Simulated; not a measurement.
# Mg4Pt2Si2, HSE06: a self-consistent calculation at fixed positions

Program: an electronic-structure code (development build), plane waves with its own PAW datasets. The cell is strained, with displaced atoms. It was generated, and needn't be a real material.

## Input

Lengths are in Å, energies in eV and positions fractional. Keys for the starting density, mixing and convergence are left out.

```yaml
crystal:
  lattice:
    - [2.127635, 3.707988, 0.003559]
    - [-2.128766, 3.708641, -0.004007]
    - [0.015192, -0.000519, 8.570982]
  atoms:
    - { symbol: Mg, position: [0.371363, 0.307012, 0.578288] }
    - { symbol: Mg, position: [0.619009, 0.656107, 0.080185] }
    - { symbol: Mg, position: [0.382173, 0.244782, 0.911103] }
    - { symbol: Mg, position: [0.670347, 0.671301, 0.409904] }
    - { symbol: Pt, position: [0.338479, 0.35256, 0.258326] }
    - { symbol: Pt, position: [0.657871, 0.67552, 0.755246] }
    - { symbol: Si, position: [0.970458, 0.043128, 0.241587] }
    - { symbol: Si, position: [0.97259, 0.038327, 0.772431] }
kpoints:
  mp_grid: { grid: [3, 3, 1], shift: [0, 0, 0] }
magnetization:
  spin_polarized: false
scf:
  occupations: { method: fermi_dirac }
hamiltonian:
  pseudopotentials: { kind: paw }
  xc: hse06
basis:
  ecutwfc: 420
```

## Result

The hybrid ran on the mesh above. Its free energy and density were then corrected to a 5×5×2 mesh, by adding the change that a PBE run showed between the two meshes.

- Free energy: -34023.8931 eV per cell, -4252.9866 eV per atom (its zero depends on the PAW datasets)
- Valence electrons: 84
- k-points at the start of the run: 5
- Spin: not polarised

Electrons near each atom are the smooth valence density's integral over a sphere (radii in Å: Mg 1.40, Pt 1.40, Si 1.40). The spheres may overlap, only waves up to 11 Å⁻¹ are summed, and the values aren't ionic charges.

| Atom | Electrons |
|---|---|
| Mg 1 | 9.07 |
| Mg 2 | 9.15 |
| Mg 3 | 9.28 |
| Mg 4 | 9.13 |
| Pt 5 | 17.30 |
| Pt 6 | 17.29 |
| Si 7 | 3.54 |
| Si 8 | 3.56 |

Long-wave Fourier components of the smooth valence density, as the integral over the cell of the density times exp(-iG·r), in electrons:

| h k l | d, Å | Re | Im |
|---|---|---|---|
| 0 0 1 | 8.571 | 0.32 | -0.17 |
| 0 0 2 | 4.285 | -16.2 | 3.81 |
| 1 1 0 | 3.708 | -21.9 | -1.05 |
| 0 1 0 | 3.692 | -20.6 | -1.41 |
| 1 0 0 | 3.691 | -30.9 | 1.70 |
| 1 1 -1 | 3.404 | -7.60 | -0.26 |
| 1 1 1 | 3.403 | 9.96 | -6.82 |
| 0 1 -1 | 3.395 | 9.07 | -4.14 |
| 1 0 1 | 3.394 | -10.7 | -0.70 |
| 0 1 1 | 3.387 | -4.29 | 5.17 |
| 1 0 -1 | 3.386 | 7.65 | 1.38 |
| 0 0 3 | 2.857 | -0.02 | -0.01 |
| 1 1 -2 | 2.804 | 1.38 | 3.93 |
| 1 1 2 | 2.804 | 0.99 | -5.92 |

This state isn't known to be the ground state.
